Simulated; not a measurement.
# Ba3In2Cl2O5, r2SCAN: a self-consistent calculation at fixed positions

Program: an electronic-structure code (development build), plane waves with its own PAW datasets. The cell is strained, with displaced atoms. It was generated, and needn't be a real material.

## Input

Lengths are in Å, energies in eV and positions fractional. Keys for the starting density, mixing and convergence are left out.

```yaml
crystal:
  lattice:
    - [-0.00099, 4.201862, -0.000743]
    - [4.198705, -0.00099, -8.5e-05]
    - [2.099108, 2.102622, -12.358378]
  atoms:
    - { symbol: Ba, position: [0.480402, 0.515278, 0.004562] }
    - { symbol: Ba, position: [0.335096, 0.332779, 0.324498] }
    - { symbol: Ba, position: [0.656694, 0.64675, 0.67127] }
    - { symbol: In, position: [0.067619, 0.0809, 0.833968] }
    - { symbol: In, position: [0.899138, 0.90267, 0.165722] }
    - { symbol: Cl, position: [0.20947, 0.238337, 0.589134] }
    - { symbol: Cl, position: [0.765452, 0.796929, 0.411302] }
    - { symbol: O, position: [0.603289, 0.069407, 0.811027] }
    - { symbol: O, position: [0.095597, 0.597183, 0.807666] }
    - { symbol: O, position: [0.408694, 0.891725, 0.185587] }
    - { symbol: O, position: [0.896737, 0.403464, 0.184136] }
    - { symbol: O, position: [0.017311, 0.013662, 0.005507] }
kpoints:
  mp_grid: { grid: [4, 4, 2], shift: [0.5, 0.5, 0.5] }
magnetization:
  spin_polarized: false
scf:
  occupations: { method: fermi_dirac }
  lower_state_search: "off"
hamiltonian:
  pseudopotentials: { kind: paw }
  xc: r2scan
basis:
  ecutwfc: 500
```

## Result

- Free energy: -34143.7430 eV per cell, -2845.3119 eV per atom (its zero depends on the PAW datasets)
- Energy extrapolated to zero smearing: -34143.7430 eV per cell
- Valence electrons: 100
- k-points at the start of the run: 16
- Spin: not polarised

Electrons near each atom are the smooth valence density's integral over a sphere (radii in Å: Ba 1.40, In 1.40, Cl 1.28, O 0.95). The spheres may overlap, only waves up to 11 Å⁻¹ are summed, and the values aren't ionic charges.

| Atom | Electrons |
|---|---|
| Ba 1 | 7.33 |
| Ba 2 | 7.41 |
| Ba 3 | 7.42 |
| In 4 | 11.71 |
| In 5 | 11.88 |
| Cl 6 | 6.30 |
| Cl 7 | 6.29 |
| O 8 | 5.71 |
| O 9 | 5.71 |
| O 10 | 5.73 |
| O 11 | 5.72 |
| O 12 | 5.74 |

Long-wave Fourier components of the smooth valence density, as its integral over the cell times exp(-iG·r), in electrons:

| h k l | d, Å | Re | Im |
|---|---|---|---|
| 0 0 1 | 12.358 | 16.8 | -0.38 |
| 0 0 2 | 6.179 | -17.3 | -1.70 |
| 1 0 1 | 4.143 | 14.3 | 1.19 |
| 1 0 0 | 4.142 | 11.8 | 0.96 |
| 0 1 1 | 4.139 | 14.5 | 1.00 |
| 0 1 0 | 4.139 | 11.7 | 1.42 |
| 0 0 3 | 4.119 | -15.9 | -1.71 |
| 1 0 2 | 3.744 | 2.88 | -1.45 |
| 1 0 -1 | 3.743 | 3.76 | -1.59 |
| 0 1 2 | 3.741 | 3.16 | 1.45 |
| 0 1 -1 | 3.741 | 3.90 | 0.96 |
| 1 0 3 | 3.202 | -8.06 | -3.23 |
| 1 0 -2 | 3.201 | -8.19 | -1.98 |
| 0 1 3 | 3.200 | -7.98 | -2.92 |

This state isn't known to be the ground state.
